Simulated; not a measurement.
# CdBa2, a composed functional: a self-consistent calculation at fixed positions

Program: an electronic-structure code (development build), plane waves with its own PAW datasets. The cell is strained, with displaced atoms. It was generated, and needn't be a real material.

## Input

Lengths are in Å, energies in eV and positions fractional. Keys for the starting density, mixing and convergence are left out.

```yaml
crystal:
  lattice:
    - [-0.06297, 4.385999, 0.095197]
    - [4.258669, -0.06297, 0.025755]
    - [2.05203, 1.992157, -7.596198]
  atoms:
    - { symbol: Cd, position: [0.983189, 0.985226, 0.99541] }
    - { symbol: Ba, position: [0.377848, 0.352624, 0.263953] }
    - { symbol: Ba, position: [0.630761, 0.623473, 0.733059] }
kpoints:
  mp_grid: { grid: [3, 3, 1], shift: [0, 0, 0] }
magnetization:
  spin_polarized: false
scf:
  occupations: { method: gaussian, width: 0.1983 }
hamiltonian:
  pseudopotentials: { kind: paw }
  xc: { exchange: pbe, correlation: pbe, exx: { coeff: 0.323 } }
basis:
  ecutwfc: 420
```

## Result

The hybrid ran on the mesh above. Its free energy and density were then corrected to a 4×5×3 mesh, by adding the change that a PBE run showed between the two meshes.

- Free energy: -20167.6292 eV per cell, -6722.5431 eV per atom (its zero depends on the PAW datasets)
- Valence electrons: 40
- k-points at the start of the run: 5
- Spin: not polarised

Electrons near each atom are the smooth valence density's integral over a sphere (radii in Å: Cd 1.40, Ba 1.40). The spheres may overlap, only waves up to 11 Å⁻¹ are summed, and the values aren't ionic charges.

| Atom | Electrons |
|---|---|
| Cd 1 | 18.69 |
| Ba 2 | 7.33 |
| Ba 3 | 7.33 |

Long-wave Fourier components of the smooth valence density, as its integral over the cell times exp(-iG·r), in electrons:

| h k l | d, Å | Re | Im |
|---|---|---|---|
| 0 0 1 | 7.651 | 17.2 | 0.53 |
| 1 0 0 | 4.262 | 8.47 | 1.92 |
| 1 0 1 | 4.164 | 9.10 | 2.27 |
| 0 1 0 | 4.115 | 8.97 | 0.96 |
| 0 1 1 | 4.088 | 8.71 | 1.32 |
| 0 0 2 | 3.825 | 6.08 | 0.72 |
| 1 0 -1 | 3.398 | 20.8 | 0.89 |
| 0 1 -1 | 3.289 | 20.5 | 1.32 |
| 1 0 2 | 3.253 | 20.4 | 2.27 |
| 0 1 2 | 3.248 | 20.1 | 2.69 |
| 1 -1 0 | 3.099 | 21.0 | -0.57 |
| 1 1 1 | 3.009 | 20.0 | 3.43 |
| 1 -1 -1 | 2.894 | 12.7 | -0.17 |
| 1 -1 1 | 2.851 | 11.9 | 0.64 |

This state isn't known to be the ground state.
